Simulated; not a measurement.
# Zr3In, r2SCAN: a self-consistent calculation at fixed positions

Program: an electronic-structure code (development build), plane waves with its own PAW datasets. The cell is a crystal's, with a point defect. It was generated, and needn't be a real material.

## Input

Lengths are in Å, energies in eV and positions fractional. Keys for the starting density, mixing and convergence are left out.

```yaml
crystal:
  lattice:
    - [4.369185, 0.051071, -0.071691]
    - [0.051071, 4.477771, 0.001508]
    - [-0.071691, 0.001508, 4.407665]
  atoms:
    - { symbol: Zr, position: [0.997503, 0.477543, 0.444747] }
    - { symbol: Zr, position: [0.498144, 0.050407, 0.469812] }
    - { symbol: In, position: [0.514806, 0.460004, 0.986588] }
    - { symbol: Zr, position: [0.021186, 0.009234, 0.935557] }
kpoints:
  mp_grid: { grid: [4, 4, 4], shift: [0.0, 0.5, 0.0] }
magnetization:
  spin_polarized: false
scf:
  occupations: { method: fermi_dirac }
  lower_state_search: "off"
hamiltonian:
  pseudopotentials: { kind: paw }
  xc: r2scan
basis:
  ecutwfc: 500
```

## Result

- Free energy: -18197.2934 eV per cell, -4549.3234 eV per atom (its zero depends on the PAW datasets)
- Energy extrapolated to zero smearing: -18197.2392 eV per cell
- Valence electrons: 49
- k-points at the start of the run: 32
- Spin: not polarised

Electrons near each atom are the smooth valence density's integral over a sphere (radii in Å: Zr 1.40, In 1.40). The spheres may overlap, only waves up to 11 Å⁻¹ are summed, and the values aren't ionic charges.

| Atom | Electrons |
|---|---|
| Zr 1 | 10.14 |
| Zr 2 | 10.20 |
| In 3 | 11.79 |
| Zr 4 | 10.12 |

Long-wave Fourier components of the smooth valence density, as its integral over the cell times exp(-iG·r), in electrons:

| h k l | d, Å | Re | Im |
|---|---|---|---|
| 0 1 0 | 4.477 | -1.48 | -6.92 |
| 0 0 1 | 4.406 | 1.37 | -0.31 |
| 1 0 0 | 4.367 | -1.49 | -0.17 |
| 1 1 0 | 3.163 | 1.89 | 0.92 |
| 1 0 -1 | 3.153 | -2.26 | -0.86 |
| 0 1 1 | 3.142 | -2.38 | 3.24 |
| 0 1 -1 | 3.138 | -1.64 | -2.30 |
| 1 -1 0 | 3.090 | 1.65 | -4.27 |
| 1 0 1 | 3.052 | -1.69 | 0.75 |
| 1 1 -1 | 2.597 | 19.6 | -5.49 |
| 1 -1 -1 | 2.559 | 19.1 | -6.40 |
| 1 1 1 | 2.542 | 19.7 | 4.28 |
| 1 -1 1 | 2.502 | 18.9 | 3.17 |
| 0 2 0 | 2.238 | 15.5 | 0.86 |

This state isn't known to be the ground state.
